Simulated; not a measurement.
# H4Ag4Hf3C3, r2SCAN: a self-consistent calculation at fixed positions

Program: an electronic-structure code (development build), plane waves with its own PAW datasets. The cell is a stack of two films. It was generated, and needn't be a real material.

## Input

Lengths are in Å, energies in eV and positions fractional. Keys for the starting density, mixing and convergence are left out.

```yaml
crystal:
  lattice:
    - [3.407613, -0.009411, 0.046276]
    - [1.695655, 2.818236, -0.029624]
    - [0.285027, -0.375251, 19.840236]
  atoms:
    - { symbol: H, position: [0.985367, 0.88284, 0.244648] }
    - { symbol: H, position: [0.953936, 0.916971, 0.53837] }
    - { symbol: H, position: [0.250323, 0.252688, 0.089125] }
    - { symbol: H, position: [0.285041, 0.281837, 0.391465] }
    - { symbol: Ag, position: [0.952852, 0.953862, 0.061628] }
    - { symbol: Ag, position: [0.992834, 0.938321, 0.35986] }
    - { symbol: Ag, position: [0.342483, 0.179246, 0.204274] }
    - { symbol: Ag, position: [0.361059, 0.203195, 0.50794] }
    - { symbol: Hf, position: [0.379416, 0.524903, 0.708325] }
    - { symbol: Hf, position: [0.703861, 0.865782, 0.826987] }
    - { symbol: Hf, position: [0.071989, 0.200103, 0.948065] }
    - { symbol: C, position: [0.727601, 0.813434, 0.656071] }
    - { symbol: C, position: [0.080046, 0.157555, 0.766626] }
    - { symbol: C, position: [0.390977, 0.456692, 0.884844] }
kpoints:
  mp_grid: { grid: [6, 6, 1], shift: [0.0, 0.0, 0.5] }
magnetization:
  spin_polarized: false
scf:
  occupations: { method: methfessel_paxton, width: 0.0521 }
  lower_state_search: "off"
hamiltonian:
  pseudopotentials: { kind: paw }
  xc: r2scan
basis:
  ecutwfc: 500
```

## Result

- Free energy: -78429.8109 eV per cell, -5602.1293 eV per atom (its zero depends on the PAW datasets)
- Energy extrapolated to zero smearing: -78429.8109 eV per cell
- Valence electrons: 170
- k-points at the start of the run: 20
- Spin: not polarised

Electrons near each atom are the smooth valence density's integral over a sphere (radii in Å: H 0.66, Ag 1.40, Hf 1.40, C 1.06). The spheres may overlap, only waves up to 11 Å⁻¹ are summed, and the values aren't ionic charges.

| Atom | Electrons |
|---|---|
| H 1 | 0.59 |
| H 2 | 0.59 |
| H 3 | 0.62 |
| H 4 | 0.61 |
| Ag 5 | 18.19 |
| Ag 6 | 17.91 |
| Ag 7 | 17.89 |
| Ag 8 | 17.90 |
| Hf 9 | 24.62 |
| Hf 10 | 24.65 |
| Hf 11 | 24.23 |
| C 12 | 3.61 |
| C 13 | 4.06 |
| C 14 | 4.12 |

Long-wave Fourier components of the smooth valence density, as its integral over the cell times exp(-iG·r), in electrons:

| h k l | d, Å | Re | Im |
|---|---|---|---|
| 0 0 1 | 19.824 | 21.9 | 25.1 |
| 0 0 2 | 9.912 | -7.71 | 17.2 |
| 0 0 3 | 6.608 | -1.81 | -10.1 |
| 0 0 4 | 4.956 | 14.2 | 10.0 |
| 0 0 5 | 3.965 | -9.63 | 10.4 |
| 0 0 6 | 3.304 | 21.5 | -36.7 |
| 1 0 0 | 2.923 | 8.54 | -20.0 |
| 1 1 0 | 2.910 | -6.81 | 20.0 |
| 1 0 1 | 2.910 | 14.2 | -8.68 |
| 1 1 1 | 2.881 | -2.39 | -18.5 |
| 1 1 -1 | 2.877 | 0.17 | -13.5 |
| 1 0 -1 | 2.873 | 31.6 | 29.2 |
| 1 0 2 | 2.837 | 11.6 | 14.5 |
| 0 0 7 | 2.832 | -39.2 | 28.3 |

This state isn't known to be the ground state.
